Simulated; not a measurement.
# Ni2Ge2O6, r2SCAN: a self-consistent calculation at fixed positions

Program: an electronic-structure code (development build), plane waves with its own PAW datasets. The cell is a known structure type with other elements put in, at an estimated volume. It was generated, and needn't be a real material.

## Input

Lengths are in Å, energies in eV and positions fractional. Keys for the starting density, mixing and convergence are left out.

```yaml
crystal:
  lattice:
    - [3.37565894, 3.37565894, 0.0]
    - [3.37565894, -3.37565894, 0.0]
    - [0.0, 0.0, 3.37565894]
  atoms:
    - { symbol: Ni, position: [0.0, 0.0, 0.0] }
    - { symbol: Ni, position: [0.5, 0.5, 0.0] }
    - { symbol: Ge, position: [0.0, 0.5, 0.5] }
    - { symbol: Ge, position: [0.5, 0.0, 0.5] }
    - { symbol: O, position: [0.25, 0.75, 0.5] }
    - { symbol: O, position: [0.75, 0.25, 0.5] }
    - { symbol: O, position: [0.25, 0.25, 0.5] }
    - { symbol: O, position: [0.75, 0.75, 0.5] }
    - { symbol: O, position: [0.0, 0.5, 0.0] }
    - { symbol: O, position: [0.5, 0.0, 0.0] }
kpoints:
  mp_grid: { grid: [4, 4, 5], shift: [0.5, 0.5, 0.5] }
magnetization:
  spin_polarized: true
scf:
  occupations: { method: fermi_dirac }
hamiltonian:
  pseudopotentials: { kind: paw }
  xc: r2scan
basis:
  ecutwfc: 500
```

## Result

- Free energy: -23695.7221 eV per cell, -2369.5722 eV per atom (its zero depends on the PAW datasets)
- Energy extrapolated to zero smearing: -23695.7150 eV per cell
- Valence electrons: 100
- k-points at the start of the run: 40 (the crystal's symmetry wasn't imposed)
- Spin: collinear
- Total spin moment of the cell: about 4.0 μB

Electrons near each atom are the smooth valence density's integral over a sphere (radii in Å: Ni 1.38, Ge 1.40, O 0.95). The spheres may overlap, only waves up to 11 Å⁻¹ are summed, and the values aren't ionic charges. The spin moments are the program's own, from other spheres that don't overlap.

| Atom | Electrons | Spin moment, μB |
|---|---|---|
| Ni 1 | 16.97 | 1.67 |
| Ni 2 | 16.97 | 1.67 |
| Ge 3 | 17.92 | 0.00 |
| Ge 4 | 17.92 | 0.00 |
| O 5 | 6.12 | 0.07 |
| O 6 | 6.12 | 0.07 |
| O 7 | 6.11 | 0.12 |
| O 8 | 6.11 | 0.12 |
| O 9 | 6.12 | 0.09 |
| O 10 | 6.12 | 0.09 |

Long-wave Fourier components of the smooth valence density, as its integral over the cell times exp(-iG·r), in electrons:

| h k l | d, Å | Re | Im |
|---|---|---|---|
| 1 1 0 | 3.376 | -1.69 | 0.00 |
| 0 0 1 | 3.376 | -1.70 | 0.00 |
| 1 -1 0 | 3.376 | -1.74 | 0.00 |
| 0 2 0 | 2.387 | 32.7 | 0.00 |
| 1 1 1 | 2.387 | 32.7 | 0.00 |
| 1 1 -1 | 2.387 | 32.7 | 0.00 |
| 1 -1 1 | 2.387 | 32.8 | 0.00 |
| 1 -1 -1 | 2.387 | 32.8 | 0.00 |
| 2 0 0 | 2.387 | 32.7 | 0.00 |
| 2 0 1 | 1.949 | 24.3 | 0.00 |
| 2 0 -1 | 1.949 | 24.3 | 0.00 |
| 0 2 1 | 1.949 | 24.3 | 0.00 |
| 0 2 -1 | 1.949 | 24.3 | 0.00 |
| 1 2 1 | 1.804 | -0.04 | 0.00 |

This state isn't known to be the ground state.
